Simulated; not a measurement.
# TaSe2Pb, r2SCAN: a self-consistent calculation at fixed positions

Program: an electronic-structure code (development build), plane waves with its own PAW datasets. The cell is strained, with displaced atoms. It was generated, and needn't be a real material.

## Input

Lengths are in Å, energies in eV and positions fractional. Keys for the starting density, mixing and convergence are left out.

```yaml
crystal:
  lattice:
    - [3.380072, 0.079583, 0.036043]
    - [-1.621115, 3.041415, -8.2e-05]
    - [0.097966, 0.056304, 9.677457]
  atoms:
    - { symbol: Ta, position: [0.323863, 0.674613, 0.502934] }
    - { symbol: Se, position: [0.063683, 0.056281, 0.311772] }
    - { symbol: Se, position: [0.997299, 0.955231, 0.684425] }
    - { symbol: Pb, position: [0.99594, 0.971098, 0.997768] }
kpoints:
  mp_grid: { grid: [6, 6, 2], shift: [0.5, 0.5, 0.5] }
magnetization:
  spin_polarized: false
scf:
  occupations: { method: fermi_dirac }
  lower_state_search: "off"
hamiltonian:
  pseudopotentials: { kind: paw }
  xc: r2scan
basis:
  ecutwfc: 500
```

## Result

- Free energy: -32823.8690 eV per cell, -8205.9673 eV per atom (its zero depends on the PAW datasets)
- Energy extrapolated to zero smearing: -32823.8431 eV per cell
- Valence electrons: 59
- k-points at the start of the run: 36
- Spin: not polarised

Electrons near each atom are the smooth valence density's integral over a sphere (radii in Å: Ta 1.40, Se 1.40, Pb 1.40). The spheres may overlap, only waves up to 11 Å⁻¹ are summed, and the values aren't ionic charges.

| Atom | Electrons |
|---|---|
| Ta 1 | 11.04 |
| Se 2 | 15.09 |
| Se 3 | 15.18 |
| Pb 4 | 11.91 |

Long-wave Fourier components of the smooth valence density, as the integral over the cell of the density times exp(-iG·r), in electrons:

| h k l | d, Å | Re | Im |
|---|---|---|---|
| 0 0 1 | 9.675 | -11.0 | 0.25 |
| 0 0 2 | 4.838 | 1.32 | -0.50 |
| 0 0 3 | 3.225 | 22.4 | 1.51 |
| 0 1 0 | 3.079 | 25.5 | 6.58 |
| 1 0 0 | 3.020 | 25.5 | -9.73 |
| 0 1 1 | 2.943 | -4.20 | -3.93 |
| 0 1 -1 | 2.925 | 8.36 | -4.26 |
| 1 -1 0 | 2.905 | 24.3 | 0.60 |
| 1 0 1 | 2.902 | -1.91 | 7.98 |
| 1 0 -1 | 2.863 | 5.78 | 6.42 |
| 1 -1 1 | 2.792 | 4.35 | -4.91 |
| 1 -1 -1 | 2.773 | 0.39 | -4.10 |
| 0 1 2 | 2.610 | -4.69 | 6.29 |
| 1 0 2 | 2.589 | -6.57 | -2.59 |

This state isn't known to be the ground state.
